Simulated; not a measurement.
# VF3K, r2SCAN with spin-orbit coupling: a self-consistent calculation at fixed positions

Program: an electronic-structure code (development build), plane waves with its own PAW datasets. The cell is strained, with displaced atoms. It was generated, and needn't be a real material.

## Input

Lengths are in Å, energies in eV and positions fractional. Keys for the starting density, mixing and convergence are left out.

```yaml
crystal:
  lattice:
    - [4.15999, -0.016281, 0.012487]
    - [-0.016281, 4.180412, -0.004709]
    - [0.012487, -0.004709, 4.155505]
  atoms:
    - { symbol: V, position: [0.507984, 0.522909, 0.516244], spin: 2, spin_axis: [0.003, -0.00113, 0.99999] }
    - { symbol: F, position: [0.468714, 0.520445, 0.008107] }
    - { symbol: F, position: [0.046218, 0.490981, 0.501604] }
    - { symbol: F, position: [0.506849, 0.012766, 0.492297] }
    - { symbol: K, position: [0.000809, 0.99286, 0.980749] }
kpoints:
  mp_grid: { grid: [4, 4, 4], shift: [0.0, 0.0, 0.5] }
magnetization:
  noncollinear: true
  spin_orbit: true
scf:
  occupations: { method: fermi_dirac }
hamiltonian:
  pseudopotentials: { kind: paw_fr }
  xc: r2scan
basis:
  ecutwfc: 500
```

## Result

- Free energy: -6893.7926 eV per cell, -1378.7585 eV per atom (its zero depends on the PAW datasets)
- Energy extrapolated to zero smearing: -6893.7926 eV per cell
- Valence electrons: 43
- k-points at the start of the run: 64
- Spin: spinor wavefunctions
- Total spin moment of the cell: about (0.0, 0.0, 3.0) μB

Electrons near each atom are the smooth valence density's integral over a sphere (radii in Å: V 1.40, F 0.96, K 1.40). The spheres may overlap, only waves up to 11 Å⁻¹ are summed, and the values aren't ionic charges. The spin moments are the program's own, under a smooth weight round each atom that overlaps its neighbours', so an atom can show some of a neighbour's spin and they needn't add up to the total.

| Atom | Electrons | Spin moment (x, y, z), μB |
|---|---|---|
| V 1 | 12.35 | 0.01, 0.00, 2.43 |
| F 2 | 6.76 | 0.00, 0.00, 0.21 |
| F 3 | 6.77 | 0.00, 0.00, 0.24 |
| F 4 | 6.76 | 0.00, 0.00, 0.21 |
| K 5 | 7.82 | 0.00, 0.00, 0.01 |

Long-wave Fourier components of the smooth valence density, as its integral over the cell times exp(-iG·r), in electrons:

| h k l | d, Å | Re | Im |
|---|---|---|---|
| 0 1 0 | 4.180 | -9.76 | 1.67 |
| 1 0 0 | 4.160 | -10.0 | -2.30 |
| 0 0 1 | 4.155 | -9.87 | 1.23 |
| 1 -1 0 | 2.960 | 7.80 | 3.97 |
| 0 1 -1 | 2.950 | 7.80 | 0.78 |
| 1 0 1 | 2.949 | 7.94 | 0.17 |
| 0 1 1 | 2.944 | 7.52 | 0.20 |
| 1 1 0 | 2.937 | 7.76 | 0.91 |
| 1 0 -1 | 2.931 | 8.03 | -0.52 |
| 1 -1 1 | 2.418 | 10.7 | 0.37 |
| 1 -1 -1 | 2.404 | 10.7 | -1.95 |
| 1 1 1 | 2.402 | 11.3 | 1.29 |
| 1 1 -1 | 2.396 | 10.9 | -0.98 |
| 0 2 0 | 2.090 | 21.5 | -2.73 |

This state isn't known to be the ground state.
